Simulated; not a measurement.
# O4H4Li4, a composed functional: a self-consistent calculation at fixed positions

Program: an electronic-structure code (development build), plane waves with its own PAW datasets. The cell is strained, with displaced atoms. It was generated, and needn't be a real material.

## Input

Lengths are in Å, energies in eV and positions fractional. Keys for the starting density, mixing and convergence are left out.

```yaml
crystal:
  lattice:
    - [3.501509, -0.062433, -4.31593]
    - [-0.024022, 3.48131, 0.031428]
    - [3.464163, 0.01439, 4.285374]
  atoms:
    - { symbol: O, position: [0.405793, 0.485517, 0.601675] }
    - { symbol: O, position: [0.898956, 0.482736, 0.093652] }
    - { symbol: O, position: [0.347264, 0.991593, 0.14661] }
    - { symbol: O, position: [0.846258, 0.990746, 0.657031] }
    - { symbol: H, position: [0.296745, 0.505504, 0.713064] }
    - { symbol: H, position: [0.800816, 0.491477, 0.203697] }
    - { symbol: H, position: [0.450178, 8.0e-06, 0.044969] }
    - { symbol: H, position: [0.953447, 0.998504, 0.552269] }
    - { symbol: Li, position: [0.999701, 0.99773, 0.998069] }
    - { symbol: Li, position: [0.505846, 0.002097, 0.498605] }
    - { symbol: Li, position: [0.250696, 0.501294, 0.255672] }
    - { symbol: Li, position: [0.746965, 0.505234, 0.763138] }
kpoints:
  mp_grid: { grid: [4, 5, 4], shift: [0.0, 0.5, 0.5] }
magnetization:
  spin_polarized: false
scf:
  occupations: { method: fermi_dirac }
  lower_state_search: "off"
hamiltonian:
  pseudopotentials: { kind: paw }
  xc: { exchange: slater, correlation: pbe }
basis:
  ecutwfc: 420
```

## Result

- Free energy: -3053.4438 eV per cell, -254.4537 eV per atom (its zero depends on the PAW datasets)
- Energy extrapolated to zero smearing: -3053.4438 eV per cell
- Valence electrons: 40
- k-points at the start of the run: 40
- Spin: not polarised

Electrons near each atom are the smooth valence density's integral over a sphere (radii in Å: O 0.95, H 0.66, Li 1.40). The spheres may overlap, only waves up to 11 Å⁻¹ are summed, and the values aren't ionic charges.

| Atom | Electrons |
|---|---|
| O 1 | 5.84 |
| O 2 | 5.90 |
| O 3 | 5.91 |
| O 4 | 5.88 |
| H 5 | 1.08 |
| H 6 | 1.25 |
| H 7 | 1.30 |
| H 8 | 1.20 |
| Li 9 | 4.03 |
| Li 10 | 3.92 |
| Li 11 | 3.86 |
| Li 12 | 4.12 |

Long-wave Fourier components of the smooth valence density, as its integral over the cell times exp(-iG·r), in electrons:

| h k l | d, Å | Re | Im |
|---|---|---|---|
| 1 0 0 | 5.435 | -0.20 | 0.30 |
| 0 0 1 | 5.390 | 0.65 | 0.50 |
| 1 0 -1 | 4.300 | 14.1 | 0.13 |
| 1 0 1 | 3.482 | -0.01 | 0.05 |
| 0 1 0 | 3.481 | 0.05 | -0.36 |
| 1 -1 0 | 2.961 | 0.08 | -0.09 |
| 0 1 1 | 2.925 | -0.14 | -0.03 |
| 0 1 -1 | 2.923 | 0.14 | -0.06 |
| 1 1 0 | 2.902 | 0.14 | -0.09 |
| 1 -1 -1 | 2.729 | -1.22 | -17.4 |
| 2 0 0 | 2.718 | -0.10 | 16.9 |
| 0 0 2 | 2.695 | 0.05 | -16.5 |
| 1 1 -1 | 2.682 | 1.30 | -17.2 |
| 2 0 -1 | 2.659 | -0.26 | 0.45 |

This state isn't known to be the ground state.
